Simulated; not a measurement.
# NbCo2Sn, ωPBEh: a self-consistent calculation at fixed positions

Program: an electronic-structure code (development build), plane waves with its own PAW datasets. The cell is a known structure type with other elements put in, at an estimated volume. It was generated, and needn't be a real material.

## Input

Lengths are in Å, energies in eV and positions fractional. Keys for the starting density, mixing and convergence are left out.

```yaml
crystal:
  lattice:
    - [0.0, 3.046311, 3.046311]
    - [3.046311, 0.0, 3.046311]
    - [3.046311, 3.046311, 0.0]
  atoms:
    - { symbol: Nb, position: [0.5, 0.5, 0.5] }
    - { symbol: Co, position: [0.25, 0.25, 0.25] }
    - { symbol: Co, position: [0.75, 0.75, 0.75] }
    - { symbol: Sn, position: [0.0, 0.0, 0.0] }
kpoints:
  mp_grid: { grid: [3, 3, 3], shift: [0, 0, 0] }
magnetization:
  spin_polarized: false
scf:
  occupations: { method: fermi_dirac, width: 0.022 }
hamiltonian:
  pseudopotentials: { kind: paw }
  xc: wpbeh
basis:
  ecutwfc: 420
```

## Result

The hybrid ran on the mesh above. Its free energy and density were then corrected to a 5×5×5 mesh, by adding the change that a PBE run showed between the two meshes.

- Free energy: -20826.4212 eV per cell, -5206.6053 eV per atom (its zero depends on the PAW datasets)
- Valence electrons: 61
- k-points at the start of the run: 4
- Spin: not polarised

Electrons near each atom are the smooth valence density's integral over a sphere (radii in Å: Nb 1.40, Co 1.39, Sn 1.40). The spheres may overlap, only waves up to 11 Å⁻¹ are summed, and the values aren't ionic charges.

| Atom | Electrons |
|---|---|
| Nb 1 | 11.42 |
| Co 2 | 17.02 |
| Co 3 | 17.02 |
| Sn 4 | 12.67 |

Long-wave Fourier components of the smooth valence density, as its integral over the cell times exp(-iG·r), in electrons:

| h k l | d, Å | Re | Im |
|---|---|---|---|
| 0 0 1 | 3.518 | 1.36 | 0.00 |
| 0 1 0 | 3.518 | 1.36 | 0.00 |
| 1 0 0 | 3.518 | 1.36 | 0.00 |
| 1 1 1 | 3.518 | 1.36 | 0.00 |
| 0 1 1 | 3.046 | -10.5 | 0.00 |
| 1 0 1 | 3.046 | -10.5 | 0.00 |
| 1 1 0 | 3.046 | -10.5 | 0.00 |
| 1 2 1 | 2.154 | 30.3 | 0.00 |
| 2 1 1 | 2.154 | 30.3 | 0.00 |
| 0 1 -1 | 2.154 | 30.3 | 0.00 |
| 1 0 -1 | 2.154 | 30.3 | 0.00 |
| 1 1 2 | 2.154 | 30.3 | 0.00 |
| 1 -1 0 | 2.154 | 30.3 | 0.00 |
| 0 1 2 | 1.837 | 1.58 | 0.00 |

This state isn't known to be the ground state.
